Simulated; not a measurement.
# H2O4In2, PBE: a self-consistent calculation at fixed positions

Program: an electronic-structure code (development build), plane waves with its own PAW datasets. The cell is strained, with displaced atoms. It was generated, and needn't be a real material.

## Input

Lengths are in Å, energies in eV and positions fractional. Keys for the starting density, mixing and convergence are left out.

```yaml
crystal:
  lattice:
    - [5.128982, -0.034811, 0.027827]
    - [-0.030178, 4.466466, -0.075882]
    - [0.017299, -0.054416, 3.234605]
  atoms:
    - { symbol: H, position: [0.516209, 0.202995, 0.006451] }
    - { symbol: H, position: [0.026904, 0.804508, 0.49968] }
    - { symbol: O, position: [0.646798, 0.003134, 0.985192] }
    - { symbol: O, position: [0.138127, 0.96557, 0.522387] }
    - { symbol: O, position: [0.367425, 0.47407, 0.022564] }
    - { symbol: O, position: [0.850992, 0.517398, 0.49438] }
    - { symbol: In, position: [0.993862, 0.28371, 0.015608] }
    - { symbol: In, position: [0.506565, 0.735355, 0.500125] }
kpoints:
  mp_grid: { grid: [4, 4, 6], shift: [0.0, 0.5, 0.0] }
magnetization:
  spin_polarized: false
scf:
  occupations: { method: gaussian, width: 0.0465 }
  lower_state_search: "off"
hamiltonian:
  pseudopotentials: { kind: paw }
  xc: pbe
basis:
  ecutwfc: 420
```

## Result

- Free energy: -13497.1439 eV per cell, -1687.1430 eV per atom (its zero depends on the PAW datasets)
- Energy extrapolated to zero smearing: -13497.1439 eV per cell
- Valence electrons: 52
- k-points at the start of the run: 48
- Spin: not polarised

Electrons near each atom are the smooth valence density's integral over a sphere (radii in Å: H 0.66, O 0.95, In 1.40). The spheres may overlap, only waves up to 11 Å⁻¹ are summed, and the values aren't ionic charges.

| Atom | Electrons |
|---|---|
| H 1 | 0.81 |
| H 2 | 1.26 |
| O 3 | 5.84 |
| O 4 | 5.95 |
| O 5 | 5.78 |
| O 6 | 5.82 |
| In 7 | 11.82 |
| In 8 | 11.94 |

Long-wave Fourier components of the smooth valence density, as the integral over the cell of the density times exp(-iG·r), in electrons:

| h k l | d, Å | Re | Im |
|---|---|---|---|
| 1 0 0 | 5.128 | -0.21 | 1.32 |
| 0 1 0 | 4.464 | -2.58 | 0.93 |
| 1 -1 0 | 3.390 | -0.46 | 13.4 |
| 1 1 0 | 3.345 | -0.42 | -13.7 |
| 0 0 1 | 3.233 | -0.10 | -0.53 |
| 1 0 1 | 2.748 | 2.12 | -0.09 |
| 1 0 -1 | 2.722 | 2.41 | 0.31 |
| 0 1 -1 | 2.662 | 0.25 | -18.1 |
| 0 1 1 | 2.578 | -1.45 | -14.1 |
| 2 0 0 | 2.564 | 10.5 | -0.27 |
| 1 -1 1 | 2.378 | -0.81 | 11.5 |
| 1 1 -1 | 2.346 | -2.02 | 11.0 |
| 1 1 1 | 2.304 | -2.33 | 11.1 |
| 1 -1 -1 | 2.302 | -2.63 | 11.5 |

This state isn't known to be the ground state.
